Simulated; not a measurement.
# Ru2O4, PBE +U: a self-consistent calculation at fixed positions

Program: an electronic-structure code (development build), plane waves with its own PAW datasets. The cell is a known structure type with other elements put in, at an estimated volume. It was generated, and needn't be a real material.

## Input

Lengths are in Å, energies in eV and positions fractional. Keys for the starting density, mixing and convergence are left out.

```yaml
crystal:
  lattice:
    - [4.60775468, 0.0, 0.0]
    - [0.0, 4.60775468, 0.0]
    - [0.0, 0.0, 3.02891526]
  atoms:
    - { symbol: Ru, position: [0.0, 0.0, 0.0], spin: 4.0 }
    - { symbol: Ru, position: [0.5, 0.5, 0.5], spin: 4.0 }
    - { symbol: O, position: [0.304, 0.304, 0.0] }
    - { symbol: O, position: [0.696, 0.696, 0.0] }
    - { symbol: O, position: [0.804, 0.196, 0.5] }
    - { symbol: O, position: [0.196, 0.804, 0.5] }
kpoints:
  mp_grid: { grid: [4, 4, 6], shift: [0.5, 0.5, 0.5] }
magnetization:
  spin_polarized: true
scf:
  occupations: { method: fermi_dirac }
hamiltonian:
  pseudopotentials: { kind: paw }
  xc: pbe
  hubbard:
    projectors: all-electron-ortho-atomic
    sites: [{ species: Ru, l: d, u_eff: 3.49 }]
basis:
  ecutwfc: 420
```

## Result

- Free energy: -14017.3001 eV per cell, -2336.2167 eV per atom (its zero depends on the PAW datasets)
- Energy extrapolated to zero smearing: -14017.2953 eV per cell
- Valence electrons: 56
- k-points at the start of the run: 48 (the crystal's symmetry wasn't imposed)
- Spin: collinear
- Total spin moment of the cell: about 0.0 μB

Electrons near each atom are the smooth valence density's integral over a sphere (radii in Å: Ru 1.40, O 0.95). The spheres may overlap, only waves up to 11 Å⁻¹ are summed, and the values aren't ionic charges. The spin moments are the program's own, from other spheres that don't overlap.

| Atom | Electrons | Spin moment, μB |
|---|---|---|
| Ru 1 | 15.70 | -1.04 |
| Ru 2 | 15.70 | 1.04 |
| O 3 | 5.75 | 0.02 |
| O 4 | 5.75 | 0.02 |
| O 5 | 5.75 | -0.02 |
| O 6 | 5.75 | -0.02 |

Long-wave Fourier components of the smooth valence density, as its integral over the cell times exp(-iG·r), in electrons:

| h k l | d, Å | Re | Im |
|---|---|---|---|
| 1 1 0 | 3.258 | 22.2 | 0.00 |
| 1 -1 0 | 3.258 | 22.2 | 0.00 |
| 0 1 1 | 2.531 | 10.8 | 0.00 |
| 0 1 -1 | 2.531 | 10.8 | 0.00 |
| 1 0 1 | 2.531 | 10.8 | 0.00 |
| 1 0 -1 | 2.531 | 10.8 | 0.00 |
| 0 2 0 | 2.304 | 3.25 | 0.00 |
| 2 0 0 | 2.304 | 3.25 | 0.00 |
| 1 1 1 | 2.218 | -12.0 | 0.00 |
| 1 1 -1 | 2.218 | -12.0 | 0.00 |
| 1 -1 1 | 2.218 | 12.0 | 0.00 |
| 1 -1 -1 | 2.218 | 12.0 | 0.00 |
| 1 2 0 | 2.061 | 7.60 | 0.00 |
| 1 -2 0 | 2.061 | -7.60 | 0.00 |

This state isn't known to be the ground state.
